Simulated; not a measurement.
# Ag3Y3Mg3, a composed functional: a self-consistent calculation at fixed positions

Program: an electronic-structure code (development build), plane waves with its own PAW datasets. The cell is a known structure type with other elements put in, at an estimated volume. It was generated, and needn't be a real material.

## Input

Lengths are in Å, energies in eV and positions fractional. Keys for the starting density, mixing and convergence are left out.

```yaml
crystal:
  lattice:
    - [3.562915, 6.171149, 0.0]
    - [-3.562915, 6.171149, 0.0]
    - [0.0, 0.0, 4.366173]
  atoms:
    - { symbol: Ag, position: [0.3333, 0.3334, 0.5] }
    - { symbol: Ag, position: [0.6667, 0.6666, 0.5] }
    - { symbol: "Y", position: [0.5712, 0.4288, 0.0] }
    - { symbol: "Y", position: [0.4288, 0.0, 0.0] }
    - { symbol: "Y", position: [0.0, 0.5712, 0.0] }
    - { symbol: Ag, position: [0.0, 0.0, 0.0] }
    - { symbol: Mg, position: [0.2442, 0.7558, 0.5] }
    - { symbol: Mg, position: [0.7558, 0.0, 0.5] }
    - { symbol: Mg, position: [0.0, 0.2442, 0.5] }
kpoints:
  mp_grid: { grid: [2, 2, 3], shift: [0, 0, 0] }
magnetization:
  spin_polarized: false
scf:
  occupations: { method: fermi_dirac }
hamiltonian:
  pseudopotentials: { kind: paw }
  xc:
    exchange: hjs_pbesol
    correlation: pbesol
    exx: { coeff: 0.251, omega: 0.292 }
basis:
  ecutwfc: 420
```

## Result

The hybrid ran on the mesh above. Its free energy and density were then corrected to a 3×3×4 mesh, by adding the change that a PBEsol run showed between the two meshes.

- Free energy: -39819.2011 eV per cell, -4424.3557 eV per atom (its zero depends on the PAW datasets)
- Valence electrons: 120
- k-points at the start of the run: 6
- Spin: not polarised

Electrons near each atom are the smooth valence density's integral over a sphere (radii in Å: Ag 1.40, Y 1.40, Mg 1.40). The spheres may overlap, only waves up to 11 Å⁻¹ are summed, and the values aren't ionic charges.

| Atom | Electrons |
|---|---|
| Ag 1 | 18.30 |
| Ag 2 | 18.30 |
| Y 3 | 8.82 |
| Y 4 | 8.82 |
| Y 5 | 8.82 |
| Ag 6 | 18.25 |
| Mg 7 | 9.12 |
| Mg 8 | 9.12 |
| Mg 9 | 9.12 |

Long-wave Fourier components of the smooth valence density, as its integral over the cell times exp(-iG·r), in electrons:

| h k l | d, Å | Re | Im |
|---|---|---|---|
| 0 1 0 | 6.171 | 2.51 | 0.00 |
| 1 0 0 | 6.171 | 2.53 | 0.00 |
| 1 1 0 | 6.171 | 2.53 | 0.00 |
| 0 0 1 | 4.366 | -18.1 | 0.00 |
| 0 1 1 | 3.564 | 15.1 | 0.00 |
| 0 1 -1 | 3.564 | 15.1 | 0.00 |
| 1 0 1 | 3.564 | 15.0 | 0.00 |
| 1 0 -1 | 3.564 | 15.0 | 0.00 |
| 1 1 1 | 3.564 | 15.0 | 0.00 |
| 1 1 -1 | 3.564 | 15.0 | 0.00 |
| 1 2 0 | 3.563 | 28.0 | 4.58 |
| 1 -1 0 | 3.563 | 28.0 | 4.58 |
| 2 1 0 | 3.563 | 28.0 | -4.58 |
| 0 2 0 | 3.086 | 4.88 | 0.00 |

This state isn't known to be the ground state.
